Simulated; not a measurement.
# Bi4Pb2CdS9, r2SCAN: a self-consistent calculation at fixed positions

Program: an electronic-structure code (development build), plane waves with its own PAW datasets. The cell is strained, with displaced atoms. It was generated, and needn't be a real material.

## Input

Lengths are in Å, energies in eV and positions fractional. Keys for the starting density, mixing and convergence are left out.

```yaml
crystal:
  lattice:
    - [0.059996, 4.111957, 0.017167]
    - [6.470099, -1.957586, -0.140006]
    - [2.864547, -0.025041, -14.151457]
  atoms:
    - { symbol: Bi, position: [0.78142, 0.4932, 0.855117] }
    - { symbol: Bi, position: [0.27285, 0.494293, 0.134024] }
    - { symbol: Bi, position: [0.340263, 0.716871, 0.552566] }
    - { symbol: Bi, position: [0.619335, 0.296057, 0.447846] }
    - { symbol: Pb, position: [0.975674, 0.076742, 0.683667] }
    - { symbol: Pb, position: [0.96408, 0.941807, 0.308067] }
    - { symbol: Cd, position: [0.984753, 0.976646, 0.003812] }
    - { symbol: S, position: [0.654979, 0.307119, 0.056078] }
    - { symbol: S, position: [0.4227, 0.738384, 0.958811] }
    - { symbol: S, position: [0.074399, 0.202054, 0.861962] }
    - { symbol: S, position: [0.836373, 0.795296, 0.176368] }
    - { symbol: S, position: [0.045361, 0.938064, 0.506259] }
    - { symbol: S, position: [0.701344, 0.427786, 0.618705] }
    - { symbol: S, position: [0.285224, 0.533678, 0.398459] }
    - { symbol: S, position: [0.391103, 0.845112, 0.727755] }
    - { symbol: S, position: [0.588479, 0.216317, 0.281673] }
kpoints:
  mp_grid: { grid: [5, 3, 2], shift: [0.0, 0.0, 0.5] }
magnetization:
  spin_polarized: false
scf:
  occupations: { method: gaussian, width: 0.1092 }
  lower_state_search: "off"
hamiltonian:
  pseudopotentials: { kind: paw }
  xc: r2scan
basis:
  ecutwfc: 500
```

## Result

- Free energy: -89909.1508 eV per cell, -5619.3219 eV per atom (its zero depends on the PAW datasets)
- Energy extrapolated to zero smearing: -89909.1486 eV per cell
- Valence electrons: 162
- k-points at the start of the run: 15
- Spin: not polarised

Electrons near each atom are the smooth valence density's integral over a sphere (radii in Å: Bi 1.40, Pb 1.40, Cd 1.40, S 1.32). The spheres may overlap, only waves up to 11 Å⁻¹ are summed, and the values aren't ionic charges.

| Atom | Electrons |
|---|---|
| Bi 1 | 12.54 |
| Bi 2 | 12.63 |
| Bi 3 | 12.99 |
| Bi 4 | 12.84 |
| Pb 5 | 12.05 |
| Pb 6 | 12.14 |
| Cd 7 | 18.83 |
| S 8 | 5.26 |
| S 9 | 5.28 |
| S 10 | 5.46 |
| S 11 | 5.48 |
| S 12 | 5.70 |
| S 13 | 5.34 |
| S 14 | 5.43 |
| S 15 | 5.41 |
| S 16 | 5.39 |

Long-wave Fourier components of the smooth valence density, as its integral over the cell times exp(-iG·r), in electrons:

| h k l | d, Å | Re | Im |
|---|---|---|---|
| 0 0 1 | 14.090 | 1.16 | -0.58 |
| 0 0 2 | 7.045 | 18.7 | -2.14 |
| 0 1 0 | 6.343 | 7.86 | 1.03 |
| 0 1 1 | 6.323 | 0.50 | 2.07 |
| 0 1 -1 | 5.362 | 1.91 | 0.57 |
| 0 1 2 | 5.327 | 9.55 | 3.45 |
| 0 0 3 | 4.697 | 5.87 | 0.22 |
| 0 1 -2 | 4.273 | -9.36 | 4.96 |
| 0 1 3 | 4.244 | 27.9 | 3.53 |
| 1 0 0 | 3.946 | 17.1 | 4.67 |
| 1 -1 0 | 3.875 | 18.9 | -0.17 |
| 1 0 1 | 3.859 | 13.3 | 7.34 |
| 1 -1 -1 | 3.811 | 18.0 | 12.1 |
| 1 0 -1 | 3.744 | 20.7 | 0.47 |

This state isn't known to be the ground state.
